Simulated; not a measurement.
# Pb2S6Ta2, PBE: a self-consistent calculation at fixed positions

Program: an electronic-structure code (development build), plane waves with its own PAW datasets. The cell is a known structure type with other elements put in, then strained and with its atoms displaced. It was generated, and needn't be a real material.

## Input

Lengths are in Å, energies in eV and positions fractional. Keys for the starting density, mixing and convergence are left out.

```yaml
crystal:
  lattice:
    - [3.5226, -0.050897, -0.014185]
    - [1.867307, -7.476368, -0.064304]
    - [0.032562, -0.063056, -8.063125]
  atoms:
    - { symbol: Pb, position: [0.035567, 0.00423, 0.698083] }
    - { symbol: Pb, position: [0.015033, 0.031906, 0.233413] }
    - { symbol: S, position: [0.880859, 0.197812, 0.038192] }
    - { symbol: S, position: [0.098625, 0.787147, 0.513525] }
    - { symbol: S, position: [0.663387, 0.629916, 0.860898] }
    - { symbol: S, position: [0.346114, 0.344384, 0.352158] }
    - { symbol: Ta, position: [0.211351, 0.487684, 0.010831] }
    - { symbol: Ta, position: [0.826308, 0.492682, 0.536079] }
    - { symbol: S, position: [0.700992, 0.628445, 0.188278] }
    - { symbol: S, position: [0.338505, 0.345102, 0.683937] }
kpoints:
  mp_grid: { grid: [5, 3, 3], shift: [0.0, 0.5, 0.0] }
magnetization:
  spin_polarized: false
scf:
  occupations: { method: fermi_dirac }
  lower_state_search: "off"
hamiltonian:
  pseudopotentials: { kind: paw }
  xc: pbe
basis:
  ecutwfc: 420
```

## Result

- Free energy: -49089.1572 eV per cell, -4908.9157 eV per atom (its zero depends on the PAW datasets)
- Energy extrapolated to zero smearing: -49089.0817 eV per cell
- Valence electrons: 90
- k-points at the start of the run: 23
- Spin: not polarised

Electrons near each atom are the smooth valence density's integral over a sphere (radii in Å: Pb 1.40, S 1.32, Ta 1.40). The spheres may overlap, only waves up to 11 Å⁻¹ are summed, and the values aren't ionic charges.

| Atom | Electrons |
|---|---|
| Pb 1 | 12.14 |
| Pb 2 | 12.46 |
| S 3 | 5.87 |
| S 4 | 5.51 |
| S 5 | 5.55 |
| S 6 | 5.39 |
| Ta 7 | 11.22 |
| Ta 8 | 11.21 |
| S 9 | 5.39 |
| S 10 | 5.59 |

Long-wave Fourier components of the smooth valence density, as its integral over the cell times exp(-iG·r), in electrons:

| h k l | d, Å | Re | Im |
|---|---|---|---|
| 0 0 1 | 8.062 | -2.50 | 0.13 |
| 0 1 0 | 7.448 | -8.43 | -5.09 |
| 0 1 1 | 5.513 | -5.31 | -4.01 |
| 0 1 -1 | 5.429 | -0.60 | -0.07 |
| 0 0 2 | 4.031 | -0.74 | -13.1 |
| 0 2 0 | 3.724 | 24.3 | -3.10 |
| 0 1 2 | 3.568 | -26.0 | -2.34 |
| 0 1 -2 | 3.523 | -22.4 | 6.04 |
| 1 1 0 | 3.449 | 11.0 | -3.66 |
| 1 0 0 | 3.405 | 20.6 | -2.53 |
| 0 2 1 | 3.401 | -4.60 | -7.81 |
| 0 2 -1 | 3.361 | 3.81 | -10.9 |
| 1 1 1 | 3.184 | -0.13 | 3.58 |
| 1 1 -1 | 3.158 | -1.06 | 5.11 |

This state isn't known to be the ground state.
